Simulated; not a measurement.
# Nb8Se16Ga2, r2SCAN: a self-consistent calculation at fixed positions

Program: an electronic-structure code (development build), plane waves with its own PAW datasets. The cell is strained, with displaced atoms. It was generated, and needn't be a real material.

## Input

Lengths are in Å, energies in eV and positions fractional. Keys for the starting density, mixing and convergence are left out.

```yaml
crystal:
  lattice:
    - [-10.476195, 5.280201, 5.310791]
    - [5.191403, -0.025102, 5.242505]
    - [5.209261, 5.265487, -0.042959]
  atoms:
    - { symbol: Nb, position: [0.184304, 0.559506, 0.590197] }
    - { symbol: Nb, position: [0.698888, 0.099112, 0.084583] }
    - { symbol: Nb, position: [0.400912, 0.799974, 0.810925] }
    - { symbol: Nb, position: [0.91094, 0.311179, 0.30649] }
    - { symbol: Nb, position: [0.200341, 0.594704, 0.026823] }
    - { symbol: Nb, position: [0.692498, 0.095102, 0.517304] }
    - { symbol: Nb, position: [0.191149, 0.003991, 0.587063] }
    - { symbol: Nb, position: [0.69356, 0.501636, 0.100395] }
    - { symbol: Se, position: [0.309896, 0.944699, 0.948668] }
    - { symbol: Se, position: [0.816478, 0.464393, 0.468723] }
    - { symbol: Se, position: [0.048455, 0.685328, 0.669935] }
    - { symbol: Se, position: [0.549276, 0.18565, 0.183999] }
    - { symbol: Se, position: [0.326457, 0.952868, 0.411236] }
    - { symbol: Se, position: [0.815535, 0.458915, 0.920134] }
    - { symbol: Se, position: [0.311601, 0.423257, 0.950468] }
    - { symbol: Se, position: [0.815261, 0.910807, 0.44652] }
    - { symbol: Se, position: [0.065328, 0.208022, 0.198595] }
    - { symbol: Se, position: [0.574483, 0.711384, 0.704263] }
    - { symbol: Se, position: [0.293746, 0.4256, 0.421914] }
    - { symbol: Se, position: [0.804267, 0.964658, 0.921382] }
    - { symbol: Se, position: [0.05603, 0.175738, 0.666706] }
    - { symbol: Se, position: [0.574392, 0.677924, 0.168801] }
    - { symbol: Se, position: [0.062533, 0.673708, 0.205125] }
    - { symbol: Se, position: [0.568085, 0.183, 0.688436] }
    - { symbol: Ga, position: [0.006153, 0.998969, 0.004194] }
    - { symbol: Ga, position: [0.495951, 0.507415, 0.488134] }
kpoints:
  mp_grid: { grid: [2, 3, 3], shift: [0.5, 0.5, 0.5] }
magnetization:
  spin_polarized: false
scf:
  occupations: { method: fermi_dirac, width: 0.0268 }
  lower_state_search: "off"
hamiltonian:
  pseudopotentials: { kind: paw }
  xc: r2scan
basis:
  ecutwfc: 500
```

## Result

- Free energy: -131762.5889 eV per cell, -5067.7919 eV per atom (its zero depends on the PAW datasets)
- Energy extrapolated to zero smearing: -131762.5704 eV per cell
- Valence electrons: 386
- k-points at the start of the run: 9
- Spin: not polarised

Electrons near each atom are the smooth valence density's integral over a sphere (radii in Å: Nb 1.40, Se 1.40, Ga 1.40). The spheres may overlap, only waves up to 11 Å⁻¹ are summed, and the values aren't ionic charges.

| Atom | Electrons |
|---|---|
| Nb 1 | 11.21 |
| Nb 2 | 11.26 |
| Nb 3 | 11.30 |
| Nb 4 | 11.23 |
| Nb 5 | 11.38 |
| Nb 6 | 11.26 |
| Nb 7 | 11.29 |
| Nb 8 | 11.40 |
| Se 9 | 15.34 |
| Se 10 | 15.09 |
| Se 11 | 15.23 |
| Se 12 | 15.26 |
| Se 13 | 15.06 |
| Se 14 | 15.25 |
| Se 15 | 15.28 |
| Se 16 | 15.14 |
| Se 17 | 15.18 |
| Se 18 | 15.14 |
| Se 19 | 15.21 |
| Se 20 | 15.15 |
| Se 21 | 15.24 |
| Se 22 | 15.19 |
| Se 23 | 15.23 |
| Se 24 | 15.17 |
| Ga 25 | 12.18 |
| Ga 26 | 12.03 |

Long-wave Fourier components of the smooth valence density, as its integral over the cell times exp(-iG·r), in electrons:

| h k l | d, Å | Re | Im |
|---|---|---|---|
| 1 0 0 | 12.171 | 3.35 | 1.63 |
| 0 0 1 | 6.365 | -2.25 | -2.59 |
| 0 1 0 | 6.345 | -2.33 | -2.00 |
| 1 -1 -1 | 6.278 | 0.70 | 4.40 |
| 1 0 -1 | 6.093 | -15.5 | 14.0 |
| 2 0 0 | 6.085 | -18.7 | -22.9 |
| 1 -1 0 | 6.065 | -17.4 | 16.1 |
| 0 1 1 | 6.027 | -18.2 | 23.1 |
| 1 0 1 | 5.275 | 13.0 | 0.07 |
| 1 1 0 | 5.270 | 22.5 | 0.49 |
| 2 -1 -1 | 5.219 | 13.0 | 0.44 |
| 2 0 -1 | 4.840 | -4.30 | 3.47 |
| 2 -1 0 | 4.821 | 3.64 | 2.27 |
| 1 1 1 | 4.812 | 10.6 | -0.35 |

This state isn't known to be the ground state.
